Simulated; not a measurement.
# Te4Be2I4, r2SCAN: a self-consistent calculation at fixed positions

Program: an electronic-structure code (development build), plane waves with its own PAW datasets. The cell is a slab in vacuum. It was generated, and needn't be a real material.

## Input

Lengths are in Å, energies in eV and positions fractional. Keys for the starting density, mixing and convergence are left out.

```yaml
crystal:
  lattice:
    - [9.722076, 0.0, 0.0]
    - [-0.842836, 7.180879, 0.0]
    - [0.0, 0.0, 14.72759]
  atoms:
    - { symbol: Te, position: [0.834665, 0.976186, 0.109443] }
    - { symbol: Te, position: [0.668463, 0.56833, 0.211749] }
    - { symbol: Be, position: [0.361411, 0.551541, 0.229289] }
    - { symbol: Be, position: [0.140003, 0.022364, 0.095881] }
    - { symbol: Te, position: [0.557777, 0.263177, 0.285915] }
    - { symbol: Te, position: [0.937446, 0.28572, 0.039866] }
    - { symbol: I, position: [0.421616, 0.873716, 0.101633] }
    - { symbol: I, position: [0.161036, 0.199459, 0.276006] }
    - { symbol: I, position: [0.077527, 0.677345, 0.228701] }
    - { symbol: I, position: [0.33945, 0.371464, 0.05779] }
kpoints:
  mp_grid: { grid: [2, 3, 1], shift: [0.0, 0.5, 0.0] }
magnetization:
  spin_polarized: false
scf:
  occupations: { method: fermi_dirac }
  lower_state_search: "off"
hamiltonian:
  pseudopotentials: { kind: paw }
  xc: r2scan
basis:
  ecutwfc: 500
```

## Result

- Free energy: -58273.3072 eV per cell, -5827.3307 eV per atom (its zero depends on the PAW datasets)
- Energy extrapolated to zero smearing: -58273.1259 eV per cell
- Valence electrons: 136
- k-points at the start of the run: 4
- Spin: not polarised

Electrons near each atom are the smooth valence density's integral over a sphere (radii in Å: Te 1.40, Be 1.31, I 1.40). The spheres may overlap, only waves up to 11 Å⁻¹ are summed, and the values aren't ionic charges.

| Atom | Electrons |
|---|---|
| Te 1 | 14.02 |
| Te 2 | 14.00 |
| Be 3 | 0.97 |
| Be 4 | 0.95 |
| Te 5 | 13.99 |
| Te 6 | 14.01 |
| I 7 | 15.00 |
| I 8 | 15.02 |
| I 9 | 14.99 |
| I 10 | 15.03 |

Long-wave Fourier components of the smooth valence density, as its integral over the cell times exp(-iG·r), in electrons:

| h k l | d, Å | Re | Im |
|---|---|---|---|
| 0 0 1 | 14.728 | 57.4 | -95.4 |
| 1 0 0 | 9.656 | 0.10 | -7.81 |
| 1 0 1 | 8.075 | -2.32 | 0.51 |
| 1 0 -1 | 8.075 | 6.81 | -3.08 |
| 0 0 2 | 7.364 | -24.6 | -47.2 |
| 0 1 0 | 7.181 | -5.02 | -20.9 |
| 0 1 1 | 6.455 | -5.12 | 0.62 |
| 0 1 -1 | 6.455 | 10.8 | -9.91 |
| 1 -1 0 | 6.114 | 12.2 | 3.11 |
| 1 0 2 | 5.855 | 4.65 | 0.60 |
| 1 0 -2 | 5.855 | -2.23 | -1.18 |
| 1 -1 1 | 5.646 | -10.3 | 13.4 |
| 1 -1 -1 | 5.646 | 13.2 | 34.0 |
| 1 1 0 | 5.465 | -0.65 | 1.08 |

This state isn't known to be the ground state.
